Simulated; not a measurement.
# Fe2Cr2O8, PBE +U: a self-consistent calculation at fixed positions

Program: an electronic-structure code (development build), plane waves with its own PAW datasets. The cell is a known structure type with other elements put in, at an estimated volume. It was generated, and needn't be a real material.

## Input

Lengths are in Å, energies in eV and positions fractional. Keys for the starting density, mixing and convergence are left out.

```yaml
crystal:
  lattice:
    - [2.68986386, 4.09473955, 0.0]
    - [2.68986386, -4.09473955, 0.0]
    - [0.0, 0.0, -6.01586088]
  atoms:
    - { symbol: Fe, position: [0.0, 0.0, 0.0], spin: -4.0 }
    - { symbol: Fe, position: [0.0, 0.0, 0.5], spin: -4.0 }
    - { symbol: Cr, position: [0.355, 0.645, 0.75], spin: 3.0 }
    - { symbol: Cr, position: [0.645, 0.355, 0.25], spin: 3.0 }
    - { symbol: O, position: [0.24, 0.76, 0.97] }
    - { symbol: O, position: [0.76, 0.24, 0.47] }
    - { symbol: O, position: [0.76, 0.24, 0.03] }
    - { symbol: O, position: [0.24, 0.76, 0.53] }
    - { symbol: O, position: [0.24, 0.28, 0.75] }
    - { symbol: O, position: [0.76, 0.72, 0.25] }
    - { symbol: O, position: [0.28, 0.24, 0.25] }
    - { symbol: O, position: [0.72, 0.76, 0.75] }
kpoints:
  mp_grid: { grid: [4, 4, 3], shift: [0.5, 0.5, 0.0] }
magnetization:
  spin_polarized: true
scf:
  occupations: { method: fermi_dirac }
hamiltonian:
  pseudopotentials: { kind: paw }
  xc: pbe
  hubbard:
    projectors: atomic
    sites:
      - { species: Cr, l: d, u_eff: 4.18 }
      - { species: Fe, l: d, u_eff: 1.51 }
total_charge: 1
basis:
  ecutwfc: 420
```

## Result

- Free energy: -20251.5749 eV per cell, -1687.6312 eV per atom (its zero depends on the PAW datasets)
- Energy extrapolated to zero smearing: -20251.5359 eV per cell
- Valence electrons: 107
- k-points at the start of the run: 24 (the crystal's symmetry wasn't imposed)
- Spin: collinear
- Total spin moment of the cell: about -9.0 μB

Electrons near each atom are the smooth valence density's integral over a sphere (radii in Å: Fe 1.40, Cr 1.40, O 0.95). The spheres may overlap, only waves up to 11 Å⁻¹ are summed, and the values aren't ionic charges. The spin moments are the program's own, from other spheres that don't overlap.

| Atom | Electrons | Spin moment, μB |
|---|---|---|
| Fe 1 | 15.65 | -3.55 |
| Fe 2 | 15.65 | -3.55 |
| Cr 3 | 16.96 | -0.20 |
| Cr 4 | 16.96 | -0.20 |
| O 5 | 5.70 | -0.05 |
| O 6 | 5.70 | -0.05 |
| O 7 | 5.70 | -0.05 |
| O 8 | 5.70 | -0.05 |
| O 9 | 5.75 | -0.07 |
| O 10 | 5.75 | -0.07 |
| O 11 | 5.75 | -0.07 |
| O 12 | 5.75 | -0.07 |

Long-wave Fourier components of the smooth valence density, as its integral over the cell times exp(-iG·r), in electrons:

| h k l | d, Å | Re | Im |
|---|---|---|---|
| 0 1 0 | 4.496 | 12.7 | 0.00 |
| 1 0 0 | 4.496 | 12.7 | 0.00 |
| 1 -1 0 | 4.095 | 19.7 | 0.00 |
| 0 1 1 | 3.602 | -19.8 | 0.00 |
| 0 1 -1 | 3.602 | 19.8 | 0.00 |
| 1 0 1 | 3.602 | 19.8 | 0.00 |
| 1 0 -1 | 3.602 | -19.8 | 0.00 |
| 1 -1 1 | 3.385 | -23.2 | 0.00 |
| 1 -1 -1 | 3.385 | 23.2 | 0.00 |
| 0 0 2 | 3.008 | 2.61 | 0.00 |
| 1 1 0 | 2.690 | 38.0 | 0.00 |
| 0 1 2 | 2.500 | 31.8 | 0.00 |
| 0 1 -2 | 2.500 | 31.8 | 0.00 |
| 1 0 2 | 2.500 | 31.8 | 0.00 |

This state isn't known to be the ground state.
